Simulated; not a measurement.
# ErGe3, r2SCAN +U: a self-consistent calculation at fixed positions

Program: an electronic-structure code (development build), plane waves with its own PAW datasets. The cell is a known structure type with other elements put in, at an estimated volume. It was generated, and needn't be a real material.

## Input

Lengths are in Å, energies in eV and positions fractional. Keys for the starting density, mixing and convergence are left out.

```yaml
crystal:
  lattice:
    - [4.17744, 0.0, 0.0]
    - [0.0, 4.17744, 0.0]
    - [0.0, 0.0, 4.17744]
  atoms:
    - { symbol: Er, position: [0.0, 0.0, 0.0] }
    - { symbol: Ge, position: [0.0, 0.5, 0.5] }
    - { symbol: Ge, position: [0.5, 0.0, 0.5] }
    - { symbol: Ge, position: [0.5, 0.5, 0.0] }
kpoints:
  mp_grid: { grid: [4, 4, 4], shift: [0.0, 0.0, 0.0] }
magnetization:
  spin_polarized: false
scf:
  occupations: { method: gaussian, width: 0.0803 }
hamiltonian:
  pseudopotentials: { kind: paw }
  xc: r2scan
  hubbard:
    projectors: all-electron-ortho-atomic
    sites: [{ species: Er, l: f, u_eff: 6.39 }]
basis:
  ecutwfc: 500
```

## Result

- Free energy: -25005.2833 eV per cell, -6251.3208 eV per atom (its zero depends on the PAW datasets)
- Energy extrapolated to zero smearing: -25005.2816 eV per cell
- Valence electrons: 64
- k-points at the start of the run: 10
- Spin: not polarised

Electrons near each atom are the smooth valence density's integral over a sphere (radii in Å: Er 1.40, Ge 1.40). The spheres may overlap, only waves up to 11 Å⁻¹ are summed, and the values aren't ionic charges.

| Atom | Electrons |
|---|---|
| Er 1 | 20.28 |
| Ge 2 | 12.91 |
| Ge 3 | 12.91 |
| Ge 4 | 12.91 |

Eigenvalues of the Hubbard occupation matrices (for one spin):

- Er 1 4f: 0.00 0.98 0.98 0.98 0.99 0.99 0.99

Long-wave Fourier components of the smooth valence density, as the integral over the cell of the density times exp(-iG·r), in electrons:

| h k l | d, Å | Re | Im |
|---|---|---|---|
| 0 0 1 | 4.177 | 6.12 | 0.00 |
| 0 1 0 | 4.177 | 6.12 | 0.00 |
| 1 0 0 | 4.177 | 6.12 | 0.00 |
| 0 1 1 | 2.954 | 4.87 | 0.00 |
| 0 1 -1 | 2.954 | 4.87 | 0.00 |
| 1 0 1 | 2.954 | 4.87 | 0.00 |
| 1 0 -1 | 2.954 | 4.87 | 0.00 |
| 1 1 0 | 2.954 | 4.87 | 0.00 |
| 1 -1 0 | 2.954 | 4.87 | 0.00 |
| 1 1 1 | 2.412 | 37.5 | 0.00 |
| 1 1 -1 | 2.412 | 37.5 | 0.00 |
| 1 -1 1 | 2.412 | 37.5 | 0.00 |
| 1 -1 -1 | 2.412 | 37.5 | 0.00 |
| 0 0 2 | 2.089 | 33.4 | 0.00 |

This state isn't known to be the ground state. Spin polarisation was switched off, and a magnetic state may lie much lower.
